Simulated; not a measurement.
# Se4SnCdCu2, r2SCAN with spin-orbit coupling: a self-consistent calculation at fixed positions

Program: an electronic-structure code (development build), plane waves with its own PAW datasets. The cell is strained, with displaced atoms. It was generated, and needn't be a real material.

## Input

Lengths are in Å, energies in eV and positions fractional. Keys for the starting density, mixing and convergence are left out.

```yaml
crystal:
  lattice:
    - [-0.002726, 5.856992, 0.023151]
    - [5.885657, -0.002726, 0.006678]
    - [2.934938, 2.904505, -5.739833]
  atoms:
    - { symbol: Se, position: [0.485423, 0.470444, 0.693058] }
    - { symbol: Se, position: [0.602768, 0.078933, 0.340064] }
    - { symbol: Se, position: [0.893165, 0.914002, 0.722553] }
    - { symbol: Se, position: [0.140645, 0.559331, 0.269335] }
    - { symbol: Sn, position: [0.461194, 0.507153, 0.988924] }
    - { symbol: Cd, position: [0.981111, 0.050886, 0.976019] }
    - { symbol: Cu, position: [0.77071, 0.266775, 0.499609] }
    - { symbol: Cu, position: [0.25163, 0.767277, 0.511539] }
kpoints:
  mp_grid: { grid: [4, 4, 3], shift: [0.5, 0.5, 0.5] }
magnetization:
  noncollinear: true
  spin_orbit: true
scf:
  occupations: { method: fermi_dirac }
hamiltonian:
  pseudopotentials: { kind: paw_fr }
  xc: r2scan
basis:
  ecutwfc: 500
```

## Result

- Free energy: -49446.8871 eV per cell, -6180.8609 eV per atom (its zero depends on the PAW datasets)
- Energy extrapolated to zero smearing: -49446.8848 eV per cell
- Valence electrons: 136
- k-points at the start of the run: 24
- Spin: spinor wavefunctions, with every site's spin moment under 0.01 μB

Electrons near each atom are the smooth valence density's integral over a sphere (radii in Å: Se 1.40, Sn 1.40, Cd 1.40, Cu 1.40). The spheres may overlap, only waves up to 11 Å⁻¹ are summed, and the values aren't ionic charges.

| Atom | Electrons |
|---|---|
| Se 1 | 15.44 |
| Se 2 | 15.11 |
| Se 3 | 15.18 |
| Se 4 | 15.32 |
| Sn 5 | 12.64 |
| Cd 6 | 18.64 |
| Cu 7 | 18.85 |
| Cu 8 | 18.54 |

Long-wave Fourier components of the smooth valence density, as its integral over the cell times exp(-iG·r), in electrons:

| h k l | d, Å | Re | Im |
|---|---|---|---|
| 0 0 1 | 5.755 | -22.7 | 5.80 |
| 0 1 0 | 5.245 | 2.72 | -1.87 |
| 1 0 0 | 5.237 | 2.95 | 4.22 |
| 0 1 1 | 5.235 | -3.15 | 1.16 |
| 1 0 1 | 5.203 | 2.04 | -4.57 |
| 1 -1 0 | 4.154 | -6.95 | 17.1 |
| 1 1 1 | 4.150 | -1.26 | 22.3 |
| 1 1 0 | 3.377 | 59.8 | 29.5 |
| 1 -1 -1 | 3.374 | 47.5 | -35.6 |
| 1 -1 1 | 3.361 | 58.8 | 51.8 |
| 1 1 2 | 3.354 | 38.9 | -45.1 |
| 1 0 -1 | 3.221 | 18.1 | -3.88 |
| 0 1 -1 | 3.217 | 7.46 | -4.49 |
| 0 1 2 | 3.211 | 17.7 | 3.47 |

This state isn't known to be the ground state.
